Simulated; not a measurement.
# Ca4C6Li2H2Cl12Al4, r2SCAN: a self-consistent calculation at fixed positions

Program: an electronic-structure code (development build), plane waves with its own PAW datasets. The cell is a stack of two films. It was generated, and needn't be a real material.

## Input

Lengths are in Å, energies in eV and positions fractional. Keys for the starting density, mixing and convergence are left out.

```yaml
crystal:
  lattice:
    - [7.063114, 0.018437, 0.028121]
    - [-0.017898, -6.907706, 0.004181]
    - [0.057089, -0.008743, 13.910547]
  atoms:
    - { symbol: Ca, position: [0.582845, 0.699566, 0.064744] }
    - { symbol: Ca, position: [0.08553, 0.843967, 0.062917] }
    - { symbol: Ca, position: [0.209048, 0.338053, 0.059808] }
    - { symbol: Ca, position: [0.737981, 0.19876, 0.06352] }
    - { symbol: C, position: [0.028983, 0.153034, 0.19555] }
    - { symbol: C, position: [0.534571, 0.384428, 0.199152] }
    - { symbol: C, position: [0.746378, 0.875303, 0.196589] }
    - { symbol: C, position: [0.250012, 0.661316, 0.19892] }
    - { symbol: C, position: [0.397044, 0.522558, 0.195525] }
    - { symbol: C, position: [0.880856, 0.004158, 0.190128] }
    - { symbol: Li, position: [0.894829, 0.518663, 0.202331] }
    - { symbol: Li, position: [0.380064, 0.008909, 0.193822] }
    - { symbol: H, position: [0.874497, 0.521742, 0.056535] }
    - { symbol: H, position: [0.388753, 0.021396, 0.059951] }
    - { symbol: Cl, position: [0.604885, 0.807495, 0.567282] }
    - { symbol: Cl, position: [0.720911, 0.29111, 0.696807] }
    - { symbol: Cl, position: [0.8183, 0.683919, 0.352034] }
    - { symbol: Cl, position: [0.543148, 0.171013, 0.908194] }
    - { symbol: Cl, position: [0.071544, 0.647134, 0.566051] }
    - { symbol: Cl, position: [0.258893, 0.146233, 0.687333] }
    - { symbol: Cl, position: [0.312941, 0.821016, 0.341071] }
    - { symbol: Cl, position: [0.017346, 0.324476, 0.926794] }
    - { symbol: Cl, position: [0.962678, 0.139512, 0.462752] }
    - { symbol: Cl, position: [0.385843, 0.627565, 0.797484] }
    - { symbol: Cl, position: [0.470488, 0.351222, 0.45831] }
    - { symbol: Cl, position: [0.87678, 0.846117, 0.810386] }
    - { symbol: Al, position: [0.894109, 0.833136, 0.486418] }
    - { symbol: Al, position: [0.453949, 0.332427, 0.771775] }
    - { symbol: Al, position: [0.5186, 0.66976, 0.429124] }
    - { symbol: Al, position: [0.798204, 0.156145, 0.829971] }
kpoints:
  mp_grid: { grid: [3, 3, 2], shift: [0.0, 0.0, 0.0] }
magnetization:
  spin_polarized: false
scf:
  occupations: { method: fermi_dirac, width: 0.0293 }
  lower_state_search: "off"
hamiltonian:
  pseudopotentials: { kind: paw }
  xc: r2scan
basis:
  ecutwfc: 500
```

## Result

- Free energy: -24420.3162 eV per cell, -814.0105 eV per atom (its zero depends on the PAW datasets)
- Energy extrapolated to zero smearing: -24420.3023 eV per cell
- Valence electrons: 168
- k-points at the start of the run: 10
- Spin: not polarised

Electrons near each atom are the smooth valence density's integral over a sphere (radii in Å: Ca 1.40, C 1.06, Li 1.40, H 0.66, Cl 1.28, Al 1.40). The spheres may overlap, only waves up to 11 Å⁻¹ are summed, and the values aren't ionic charges.

| Atom | Electrons |
|---|---|
| Ca 1 | 8.48 |
| Ca 2 | 8.46 |
| Ca 3 | 8.64 |
| Ca 4 | 8.58 |
| C 5 | 3.73 |
| C 6 | 3.89 |
| C 7 | 4.10 |
| C 8 | 3.84 |
| C 9 | 4.40 |
| C 10 | 4.48 |
| Li 11 | 2.56 |
| Li 12 | 2.63 |
| H 13 | 0.65 |
| H 14 | 0.65 |
| Cl 15 | 6.28 |
| Cl 16 | 6.34 |
| Cl 17 | 6.31 |
| Cl 18 | 6.42 |
| Cl 19 | 6.27 |
| Cl 20 | 6.21 |
| Cl 21 | 6.27 |
| Cl 22 | 6.35 |
| Cl 23 | 6.22 |
| Cl 24 | 6.25 |
| Cl 25 | 6.20 |
| Cl 26 | 6.22 |
| Al 27 | 2.51 |
| Al 28 | 2.56 |
| Al 29 | 2.27 |
| Al 30 | 2.61 |

Long-wave Fourier components of the smooth valence density, as its integral over the cell times exp(-iG·r), in electrons:

| h k l | d, Å | Re | Im |
|---|---|---|---|
| 0 0 1 | 13.910 | 21.5 | -16.6 |
| 1 0 0 | 7.063 | -0.90 | 5.46 |
| 0 0 2 | 6.955 | 6.76 | -20.7 |
| 0 1 0 | 6.908 | 1.05 | 0.50 |
| 1 0 1 | 6.318 | 0.39 | -2.69 |
| 1 0 -1 | 6.277 | 3.71 | 2.39 |
| 0 1 1 | 6.190 | 14.1 | -11.8 |
| 0 1 -1 | 6.184 | -11.9 | -13.3 |
| 1 0 2 | 4.976 | 3.90 | 0.71 |
| 1 -1 0 | 4.951 | 10.9 | 8.71 |
| 1 0 -2 | 4.936 | 8.56 | 3.44 |
| 1 1 0 | 4.926 | 12.2 | 7.87 |
| 0 1 2 | 4.904 | -1.55 | -6.96 |
| 0 1 -2 | 4.898 | -0.42 | -5.30 |

This state isn't known to be the ground state.
